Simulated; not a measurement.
# ErRh3B2, r2SCAN: a self-consistent calculation at fixed positions

Program: an electronic-structure code (development build), plane waves with its own PAW datasets. The cell matches entry 1510670 of the Crystallography Open Database, at 0.999 times its volume per atom.

## Input

Lengths are in Å, energies in eV and positions fractional. Keys for the starting density, mixing and convergence are left out.

```yaml
crystal:
  lattice:
    - [2.67805724, 4.62337243, 0.0]
    - [2.67805724, -4.62337243, 0.0]
    - [0.01891334, 0.0, -3.09585017]
  atoms:
    - { symbol: Er, position: [0.0, 0.0, 0.0] }
    - { symbol: Rh, position: [0.5, 0.5, 0.5] }
    - { symbol: Rh, position: [0.5, 0.0, 0.5] }
    - { symbol: Rh, position: [0.0, 0.5, 0.5] }
    - { symbol: B, position: [0.336, 0.664, 0.0] }
    - { symbol: B, position: [0.664, 0.336, 0.0] }
kpoints:
  mp_grid: { grid: [4, 4, 6], shift: [0.5, 0.5, 0.0] }
magnetization:
  spin_polarized: true
scf:
  occupations: { method: fermi_dirac }
hamiltonian:
  pseudopotentials: { kind: paw }
  xc: r2scan
basis:
  ecutwfc: 500
```

## Result

- Free energy: -31663.1816 eV per cell, -5277.1969 eV per atom (its zero depends on the PAW datasets)
- Energy extrapolated to zero smearing: -31663.1394 eV per cell
- Valence electrons: 79
- k-points at the start of the run: 32
- Spin: collinear
- Total spin moment of the cell: about 2.9 μB

Electrons near each atom are the smooth valence density's integral over a sphere (radii in Å: Er 1.40, Rh 1.40, B 1.15). The spheres may overlap, only waves up to 11 Å⁻¹ are summed, and the values aren't ionic charges. The spin moments are the program's own, from other spheres that don't overlap.

| Atom | Electrons | Spin moment, μB |
|---|---|---|
| Er 1 | 19.90 | 2.94 |
| Rh 2 | 16.81 | 0.00 |
| Rh 3 | 16.75 | 0.00 |
| Rh 4 | 16.75 | 0.00 |
| B 5 | 3.07 | -0.01 |
| B 6 | 3.07 | -0.01 |

Long-wave Fourier components of the smooth valence density, as its integral over the cell times exp(-iG·r), in electrons:

| h k l | d, Å | Re | Im |
|---|---|---|---|
| 0 1 0 | 4.635 | 1.82 | 0.00 |
| 1 0 0 | 4.635 | 1.82 | 0.00 |
| 1 -1 0 | 4.623 | 2.01 | 0.00 |
| 0 0 1 | 3.096 | -15.5 | 0.00 |
| 1 1 0 | 2.678 | 5.62 | 0.00 |
| 1 -2 0 | 2.671 | 5.60 | 0.00 |
| 2 -1 0 | 2.671 | 5.60 | 0.00 |
| 0 1 1 | 2.581 | 21.1 | 0.00 |
| 1 0 1 | 2.581 | 21.1 | 0.00 |
| 1 -1 1 | 2.572 | 21.1 | 0.00 |
| 1 -1 -1 | 2.572 | 21.1 | 0.00 |
| 0 1 -1 | 2.568 | 21.0 | 0.00 |
| 1 0 -1 | 2.568 | 21.0 | 0.00 |
| 0 2 0 | 2.317 | 35.5 | 0.00 |

This state isn't known to be the ground state. An open f shell has many self-consistent states, and a run often ends in a higher one.
